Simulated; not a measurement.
# Ca4Sn4Ga4, r2SCAN: a self-consistent calculation at fixed positions

Program: an electronic-structure code (development build), plane waves with its own PAW datasets. The cell is a crystal's, with a point defect. It was generated, and needn't be a real material.

## Input

Lengths are in Å, energies in eV and positions fractional. Keys for the starting density, mixing and convergence are left out.

```yaml
crystal:
  lattice:
    - [4.363663, 0.004157, -0.014199]
    - [-2.178232, 3.75559, -0.014264]
    - [-0.056703, -0.098508, 17.222214]
  atoms:
    - { symbol: Ca, position: [0.99982, 0.964737, 0.981036] }
    - { symbol: Ca, position: [0.046553, 0.073528, 0.493452] }
    - { symbol: Ca, position: [0.973809, 0.055572, 0.266024] }
    - { symbol: Sn, position: [0.001665, 0.979155, 0.735436] }
    - { symbol: Ga, position: [0.710545, 0.368469, 0.16516] }
    - { symbol: Ga, position: [0.309314, 0.635249, 0.664602] }
    - { symbol: Ga, position: [0.736951, 0.370295, 0.348299] }
    - { symbol: Ga, position: [0.409025, 0.691321, 0.814075] }
    - { symbol: Sn, position: [0.344627, 0.612379, 0.111097] }
    - { symbol: Sn, position: [0.579677, 0.299231, 0.599599] }
    - { symbol: Sn, position: [0.353598, 0.6982, 0.382945] }
    - { symbol: Ca, position: [0.666623, 0.331615, 0.890518] }
kpoints:
  mp_grid: { grid: [5, 5, 1], shift: [0.0, 0.5, 0.5] }
magnetization:
  spin_polarized: false
scf:
  occupations: { method: fermi_dirac }
  lower_state_search: "off"
hamiltonian:
  pseudopotentials: { kind: paw }
  xc: r2scan
basis:
  ecutwfc: 500
```

## Result

- Free energy: -46601.8668 eV per cell, -3883.4889 eV per atom (its zero depends on the PAW datasets)
- Energy extrapolated to zero smearing: -46601.7726 eV per cell
- Valence electrons: 148
- k-points at the start of the run: 13
- Spin: not polarised

Electrons near each atom are the smooth valence density's integral over a sphere (radii in Å: Ca 1.40, Sn 1.40, Ga 1.40). The spheres may overlap, only waves up to 11 Å⁻¹ are summed, and the values aren't ionic charges.

| Atom | Electrons |
|---|---|
| Ca 1 | 8.48 |
| Ca 2 | 8.52 |
| Ca 3 | 8.63 |
| Sn 4 | 12.30 |
| Ga 5 | 12.16 |
| Ga 6 | 12.21 |
| Ga 7 | 12.36 |
| Ga 8 | 12.25 |
| Sn 9 | 12.39 |
| Sn 10 | 12.46 |
| Sn 11 | 12.58 |
| Ca 12 | 8.66 |

Long-wave Fourier components of the smooth valence density, as the integral over the cell of the density times exp(-iG·r), in electrons:

| h k l | d, Å | Re | Im |
|---|---|---|---|
| 0 0 1 | 17.221 | -8.00 | 2.24 |
| 0 0 2 | 8.611 | -18.8 | -2.00 |
| 0 0 3 | 5.740 | 6.08 | -10.1 |
| 0 0 4 | 4.305 | -25.7 | 0.76 |
| 1 0 0 | 3.777 | -9.86 | -1.38 |
| 1 -1 0 | 3.771 | -2.70 | 7.14 |
| 0 1 0 | 3.757 | -12.9 | 0.30 |
| 1 0 -1 | 3.698 | -13.4 | 7.96 |
| 1 -1 1 | 3.683 | -1.71 | 11.3 |
| 1 -1 -1 | 3.683 | 8.08 | -8.40 |
| 1 0 1 | 3.680 | 15.3 | -0.44 |
| 0 1 -1 | 3.680 | 10.4 | -3.46 |
| 0 1 1 | 3.662 | -14.2 | 15.1 |
| 1 0 -2 | 3.473 | 7.55 | -6.41 |

This state isn't known to be the ground state.
